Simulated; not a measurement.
# CeSnPd, PBE: a self-consistent calculation at fixed positions

Program: an electronic-structure code (development build), plane waves with its own PAW datasets. The cell is a known structure type with other elements put in, then strained and with its atoms displaced. It was generated, and needn't be a real material.

## Input

Lengths are in Å, energies in eV and positions fractional. Keys for the starting density, mixing and convergence are left out.

```yaml
crystal:
  lattice:
    - [-0.051005, 3.427504, 3.534205]
    - [3.43924, -0.048113, 3.531313]
    - [3.43429, 3.419662, -0.043163]
  atoms:
    - { symbol: Ce, position: [0.991821, 3.0e-05, 0.039282] }
    - { symbol: Sn, position: [0.296091, 0.244919, 0.247427] }
    - { symbol: Pd, position: [0.552225, 0.488724, 0.489436] }
kpoints:
  mp_grid: { grid: [5, 5, 5], shift: [0.5, 0.5, 0.0] }
magnetization:
  spin_polarized: false
scf:
  occupations: { method: fermi_dirac }
  lower_state_search: "off"
hamiltonian:
  pseudopotentials: { kind: paw }
  xc: pbe
basis:
  ecutwfc: 420
```

## Result

- Free energy: -19573.5612 eV per cell, -6524.5204 eV per atom (its zero depends on the PAW datasets)
- Energy extrapolated to zero smearing: -19573.4592 eV per cell
- Valence electrons: 44
- k-points at the start of the run: 63
- Spin: not polarised

Electrons near each atom are the smooth valence density's integral over a sphere (radii in Å: Ce 1.40, Sn 1.40, Pd 1.40). The spheres may overlap, only waves up to 11 Å⁻¹ are summed, and the values aren't ionic charges.

| Atom | Electrons |
|---|---|
| Ce 1 | 9.32 |
| Sn 2 | 12.44 |
| Pd 3 | 17.09 |

Long-wave Fourier components of the smooth valence density, as its integral over the cell times exp(-iG·r), in electrons:

| h k l | d, Å | Re | Im |
|---|---|---|---|
| 1 0 0 | 4.051 | -9.51 | -4.78 |
| 0 1 0 | 4.046 | -6.97 | -11.1 |
| 0 0 1 | 4.037 | -7.32 | -12.7 |
| 1 1 1 | 3.972 | -4.81 | 11.1 |
| 1 1 0 | 3.554 | 9.45 | -0.65 |
| 0 1 1 | 3.462 | 9.06 | -0.06 |
| 1 0 1 | 3.447 | 9.10 | -1.94 |
| 1 0 -1 | 2.496 | 18.5 | -4.89 |
| 0 1 -1 | 2.489 | 19.6 | 0.92 |
| 1 2 1 | 2.463 | 19.1 | -3.13 |
| 1 -1 0 | 2.463 | 18.2 | -5.71 |
| 2 1 1 | 2.460 | 17.1 | -8.58 |
| 1 1 2 | 2.423 | 18.5 | -3.90 |
| 1 1 -1 | 2.143 | -7.30 | -2.21 |

This state isn't known to be the ground state.
